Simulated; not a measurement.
# TmRb2Br6, PBE +U: a self-consistent calculation at fixed positions

Program: an electronic-structure code (development build), plane waves with its own PAW datasets. The cell is a known structure type with other elements put in, then strained and with its atoms displaced. It was generated, and needn't be a real material.

## Input

Lengths are in Å, energies in eV and positions fractional. Keys for the starting density, mixing and convergence are left out.

```yaml
crystal:
  lattice:
    - [-0.000108, 5.469663, 5.470266]
    - [5.467108, 0.000348, 5.469811]
    - [5.465533, 5.467632, 0.001923]
  atoms:
    - { symbol: Tm, position: [0.015872, 0.001218, 0.000835] }
    - { symbol: Rb, position: [0.247268, 0.257814, 0.24894] }
    - { symbol: Rb, position: [0.744714, 0.77284, 0.722588] }
    - { symbol: Br, position: [0.730755, 0.256098, 0.254889] }
    - { symbol: Br, position: [0.263037, 0.736895, 0.239056] }
    - { symbol: Br, position: [0.246006, 0.768776, 0.739986] }
    - { symbol: Br, position: [0.764965, 0.218508, 0.778276] }
    - { symbol: Br, position: [0.226076, 0.265062, 0.73589] }
    - { symbol: Br, position: [0.777092, 0.747845, 0.223888] }
kpoints:
  mp_grid: { grid: [3, 3, 3], shift: [0.0, 0.0, 0.0] }
magnetization:
  spin_polarized: false
scf:
  occupations: { method: fermi_dirac, width: 0.0745 }
hamiltonian:
  pseudopotentials: { kind: paw }
  xc: pbe
  hubbard: { projectors: atomic, sites: [{ species: Tm, l: f, u_eff: 5.04 }] }
basis:
  ecutwfc: 420
```

## Result

- Free energy: -36156.1655 eV per cell, -4017.3517 eV per atom (its zero depends on the PAW datasets)
- Energy extrapolated to zero smearing: -36156.0833 eV per cell
- Valence electrons: 83
- k-points at the start of the run: 14
- Spin: not polarised

Electrons near each atom are the smooth valence density's integral over a sphere (radii in Å: Tm 1.40, Rb 1.40, Br 1.40). The spheres may overlap, only waves up to 11 Å⁻¹ are summed, and the values aren't ionic charges.

| Atom | Electrons |
|---|---|
| Tm 1 | 20.94 |
| Rb 2 | 7.42 |
| Rb 3 | 7.42 |
| Br 4 | 6.03 |
| Br 5 | 6.08 |
| Br 6 | 6.05 |
| Br 7 | 6.09 |
| Br 8 | 6.10 |
| Br 9 | 6.05 |

Eigenvalues of the Hubbard occupation matrices (for one spin):

- Tm 1 4f: 0.17 1.00 1.00 1.00 1.00 1.00 1.00

Long-wave Fourier components of the smooth valence density, as its integral over the cell times exp(-iG·r), in electrons:

| h k l | d, Å | Re | Im |
|---|---|---|---|
| 1 0 0 | 6.315 | 21.6 | -2.12 |
| 1 1 1 | 6.315 | 23.1 | -2.23 |
| 0 1 0 | 6.314 | 21.7 | -0.13 |
| 0 0 1 | 6.312 | 20.6 | -0.25 |
| 1 1 0 | 5.469 | 17.2 | -0.11 |
| 1 0 1 | 5.468 | 17.3 | 0.13 |
| 0 1 1 | 5.466 | 17.1 | 2.38 |
| 2 1 1 | 3.868 | 20.0 | -2.38 |
| 1 2 1 | 3.867 | 20.0 | -1.59 |
| 1 -1 0 | 3.867 | 20.1 | 0.55 |
| 0 1 -1 | 3.866 | 20.2 | -3.00 |
| 1 0 -1 | 3.866 | 20.3 | -2.02 |
| 1 1 2 | 3.865 | 20.0 | 0.96 |
| 2 2 1 | 3.298 | 15.8 | -3.59 |

This state isn't known to be the ground state.
